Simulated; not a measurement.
# CrS2Sc, r2SCAN: a self-consistent calculation at fixed positions

Program: an electronic-structure code (development build), plane waves with its own PAW datasets. The cell is a known structure type with other elements put in, at an estimated volume. It was generated, and needn't be a real material.

## Input

Lengths are in Å, energies in eV and positions fractional. Keys for the starting density, mixing and convergence are left out.

```yaml
crystal:
  lattice:
    - [1.814477, 3.142763, 0.0]
    - [-1.814477, 3.142763, 0.0]
    - [0.0, 0.0, 6.32127]
  atoms:
    - { symbol: Cr, position: [0.0, 0.0, 0.0] }
    - { symbol: S, position: [0.3333, 0.3334, 0.2247] }
    - { symbol: S, position: [0.6667, 0.6666, 0.7753] }
    - { symbol: Sc, position: [0.0, 0.0, 0.5] }
kpoints:
  mp_grid: { grid: [6, 6, 3], shift: [0.0, 0.0, 0.0] }
magnetization:
  spin_polarized: false
scf:
  occupations: { method: fermi_dirac, width: 0.0278 }
  lower_state_search: "off"
hamiltonian:
  pseudopotentials: { kind: paw }
  xc: r2scan
basis:
  ecutwfc: 500
```

## Result

- Free energy: -7338.7794 eV per cell, -1834.6949 eV per atom (its zero depends on the PAW datasets)
- Energy extrapolated to zero smearing: -7338.7725 eV per cell
- Valence electrons: 37
- k-points at the start of the run: 34
- Spin: not polarised

Electrons near each atom are the smooth valence density's integral over a sphere (radii in Å: Cr 1.40, S 1.32, Sc 1.40). The spheres may overlap, only waves up to 11 Å⁻¹ are summed, and the values aren't ionic charges.

| Atom | Electrons |
|---|---|
| Cr 1 | 13.17 |
| S 2 | 5.45 |
| S 3 | 5.45 |
| Sc 4 | 9.46 |

Long-wave Fourier components of the smooth valence density, as its integral over the cell times exp(-iG·r), in electrons:

| h k l | d, Å | Re | Im |
|---|---|---|---|
| 0 0 1 | 6.321 | 4.82 | 0.00 |
| 0 0 2 | 3.161 | 10.7 | 0.00 |
| 0 1 0 | 3.143 | 13.4 | 0.00 |
| 1 0 0 | 3.143 | 13.4 | 0.00 |
| 1 1 0 | 3.143 | 13.4 | 0.00 |
| 0 1 1 | 2.814 | -1.33 | 0.00 |
| 0 1 -1 | 2.814 | 6.64 | 0.00 |
| 1 0 1 | 2.814 | -1.33 | 0.00 |
| 1 0 -1 | 2.814 | 6.65 | 0.00 |
| 1 1 1 | 2.814 | 6.65 | 0.00 |
| 1 1 -1 | 2.814 | -1.33 | 0.00 |
| 0 1 2 | 2.229 | 12.7 | 0.00 |
| 0 1 -2 | 2.229 | 13.8 | 0.00 |
| 1 0 2 | 2.229 | 12.7 | 0.00 |

This state isn't known to be the ground state.
